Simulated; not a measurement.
# Si2Zr2S2, HSE06: a self-consistent calculation at fixed positions

Program: an electronic-structure code (development build), plane waves with its own PAW datasets. The cell is a known structure type with other elements put in, then strained and with its atoms displaced. It was generated, and needn't be a real material.

## Input

Lengths are in Å, energies in eV and positions fractional. Keys for the starting density, mixing and convergence are left out.

```yaml
crystal:
  lattice:
    - [3.487961, 0.019559, -0.004077]
    - [0.019559, 3.473448, 0.004904]
    - [-0.009035, 0.010869, 7.675672]
  atoms:
    - { symbol: Si, position: [0.008009, 0.994419, 0.983319] }
    - { symbol: Si, position: [0.54759, 0.507398, 0.008218] }
    - { symbol: Zr, position: [0.054736, 0.451049, 0.278118] }
    - { symbol: Zr, position: [0.525021, 0.98267, 0.703323] }
    - { symbol: S, position: [0.017679, 0.504887, 0.643507] }
    - { symbol: S, position: [0.52353, 0.022195, 0.380154] }
kpoints:
  mp_grid: { grid: [3, 3, 1], shift: [0, 0, 0] }
magnetization:
  spin_polarized: false
scf:
  occupations: { method: fermi_dirac }
hamiltonian:
  pseudopotentials: { kind: paw }
  xc: hse06
basis:
  ecutwfc: 420
```

## Result

The hybrid ran on the mesh above. Its free energy and density were then corrected to a 5×5×3 mesh, by adding the change that a PBE run showed between the two meshes.

- Free energy: -11456.3031 eV per cell, -1909.3839 eV per atom (its zero depends on the PAW datasets)
- Valence electrons: 44
- k-points at the start of the run: 5
- Spin: not polarised

Electrons near each atom are the smooth valence density's integral over a sphere (radii in Å: Si 1.40, Zr 1.40, S 1.32). The spheres may overlap, only waves up to 11 Å⁻¹ are summed, and the values aren't ionic charges.

| Atom | Electrons |
|---|---|
| Si 1 | 3.74 |
| Si 2 | 3.74 |
| Zr 3 | 10.28 |
| Zr 4 | 10.35 |
| S 5 | 5.74 |
| S 6 | 5.76 |

Long-wave Fourier components of the smooth valence density, as its integral over the cell times exp(-iG·r), in electrons:

| h k l | d, Å | Re | Im |
|---|---|---|---|
| 0 0 1 | 7.676 | -5.39 | 0.42 |
| 0 0 2 | 3.838 | -10.3 | -1.30 |
| 1 0 0 | 3.488 | -0.25 | -0.73 |
| 0 1 0 | 3.473 | 0.27 | -1.59 |
| 1 0 -1 | 3.178 | 3.60 | 7.68 |
| 1 0 1 | 3.172 | -1.37 | -7.04 |
| 0 1 1 | 3.168 | -3.98 | 8.35 |
| 0 1 -1 | 3.161 | 1.87 | -7.36 |
| 1 0 -2 | 2.584 | -1.36 | 0.69 |
| 0 1 2 | 2.579 | 2.05 | 0.85 |
| 1 0 2 | 2.578 | -0.33 | 1.65 |
| 0 1 -2 | 2.572 | -0.28 | 1.10 |
| 0 0 3 | 2.558 | 10.0 | 0.48 |
| 1 1 0 | 2.475 | -11.6 | 0.96 |

This state isn't known to be the ground state.
